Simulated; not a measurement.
# NiLa, PBE: a self-consistent calculation at fixed positions

Program: an electronic-structure code (development build), plane waves with its own PAW datasets. The cell is a known structure type with other elements put in, at an estimated volume. It was generated, and needn't be a real material.

## Input

Lengths are in Å, energies in eV and positions fractional. Keys for the starting density, mixing and convergence are left out.

```yaml
crystal:
  lattice:
    - [1.578303, 2.733699, 0.0]
    - [-1.578303, 2.733699, 0.0]
    - [0.0, 0.0, 5.239322]
  atoms:
    - { symbol: Ni, position: [0.0, 0.0, 0.0] }
    - { symbol: La, position: [0.3333, 0.3334, 0.5] }
kpoints:
  mp_grid: { grid: [7, 7, 4], shift: [0.0, 0.0, 0.5] }
magnetization:
  spin_polarized: false
scf:
  occupations: { method: fermi_dirac }
  lower_state_search: "off"
hamiltonian:
  pseudopotentials: { kind: paw }
  xc: pbe
basis:
  ecutwfc: 420
```

## Result

- Free energy: -12088.8877 eV per cell, -6044.4439 eV per atom (its zero depends on the PAW datasets)
- Energy extrapolated to zero smearing: -12088.8316 eV per cell
- Valence electrons: 29
- k-points at the start of the run: 32
- Spin: not polarised

Electrons near each atom are the smooth valence density's integral over a sphere (radii in Å: Ni 1.38, La 1.40). The spheres may overlap, only waves up to 11 Å⁻¹ are summed, and the values aren't ionic charges.

| Atom | Electrons |
|---|---|
| Ni 1 | 17.21 |
| La 2 | 8.56 |

Long-wave Fourier components of the smooth valence density, as its integral over the cell times exp(-iG·r), in electrons:

| h k l | d, Å | Re | Im |
|---|---|---|---|
| 0 0 1 | 5.239 | 8.67 | 0.00 |
| 0 1 0 | 2.734 | 11.3 | -2.86 |
| 1 1 0 | 2.734 | 11.3 | 2.86 |
| 1 0 0 | 2.734 | 11.3 | -2.86 |
| 0 0 2 | 2.620 | 15.8 | 0.00 |
| 0 1 1 | 2.424 | 13.3 | 2.19 |
| 0 1 -1 | 2.424 | 13.3 | 2.19 |
| 1 1 1 | 2.424 | 13.3 | -2.19 |
| 1 1 -1 | 2.424 | 13.3 | -2.19 |
| 1 0 1 | 2.424 | 13.3 | 2.19 |
| 1 0 -1 | 2.424 | 13.3 | 2.19 |
| 0 1 2 | 1.891 | 9.44 | -0.95 |
| 0 1 -2 | 1.891 | 9.44 | -0.95 |
| 1 0 2 | 1.891 | 9.44 | -0.95 |

This state isn't known to be the ground state.
